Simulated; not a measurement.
# PbTiO3, r2SCANh: a self-consistent calculation at fixed positions

Program: an electronic-structure code (development build), plane waves with its own PAW datasets. The cell matches entry 2107532 of the Crystallography Open Database, at 1.003 times its volume per atom.

## Input

Lengths are in Å, energies in eV and positions fractional. Keys for the starting density, mixing and convergence are left out.

```yaml
crystal:
  lattice:
    - [3.97178046, 0.0, 0.0]
    - [0.0, 3.97178046, 0.0]
    - [0.0, 0.0, 3.97178046]
  atoms:
    - { symbol: Pb, position: [0.0, 0.0, 0.0] }
    - { symbol: Ti, position: [0.5, 0.5, 0.5], spin: 1.0 }
    - { symbol: O, position: [0.0, 0.5, 0.5] }
    - { symbol: O, position: [0.5, 0.0, 0.5] }
    - { symbol: O, position: [0.5, 0.5, 0.0] }
kpoints:
  mp_grid: { grid: [3, 3, 3], shift: [0, 0, 0] }
magnetization:
  spin_polarized: true
scf:
  occupations: { method: fermi_dirac }
hamiltonian:
  pseudopotentials: { kind: paw }
  xc: r2scanh
basis:
  ecutwfc: 500
```

## Result

The hybrid ran on the mesh above. Its free energy and density were then corrected to a 5×5×5 mesh, by adding the change that an r2SCAN run showed between the two meshes.

- Free energy: -16133.5360 eV per cell, -3226.7072 eV per atom (its zero depends on the PAW datasets)
- Valence electrons: 44
- k-points at the start of the run: 4
- Spin: collinear, with every site's spin moment under 0.01 μB

Electrons near each atom are the smooth valence density's integral over a sphere (radii in Å: Pb 1.40, Ti 1.40, O 0.95). The spheres may overlap, only waves up to 11 Å⁻¹ are summed, and the values aren't ionic charges.

| Atom | Electrons |
|---|---|
| Pb 1 | 11.74 |
| Ti 2 | 11.68 |
| O 3 | 5.73 |
| O 4 | 5.73 |
| O 5 | 5.73 |

Long-wave Fourier components of the smooth valence density, as its integral over the cell times exp(-iG·r), in electrons:

| h k l | d, Å | Re | Im |
|---|---|---|---|
| 0 0 1 | 3.972 | -4.33 | 0.00 |
| 0 1 0 | 3.972 | -4.33 | 0.00 |
| 1 0 0 | 3.972 | -4.33 | 0.00 |
| 0 1 1 | 2.808 | 9.32 | 0.00 |
| 0 1 -1 | 2.808 | 9.32 | 0.00 |
| 1 0 1 | 2.808 | 9.32 | 0.00 |
| 1 0 -1 | 2.808 | 9.32 | 0.00 |
| 1 1 0 | 2.808 | 9.32 | 0.00 |
| 1 -1 0 | 2.808 | 9.32 | 0.00 |
| 1 1 1 | 2.293 | 10.7 | 0.00 |
| 1 1 -1 | 2.293 | 10.7 | 0.00 |
| 1 -1 1 | 2.293 | 10.7 | 0.00 |
| 1 -1 -1 | 2.293 | 10.7 | 0.00 |
| 0 0 2 | 1.986 | 18.0 | 0.00 |

This state isn't known to be the ground state. A hybrid can settle in a wrong state on a partly filled d or f shell, so these values are doubtful.
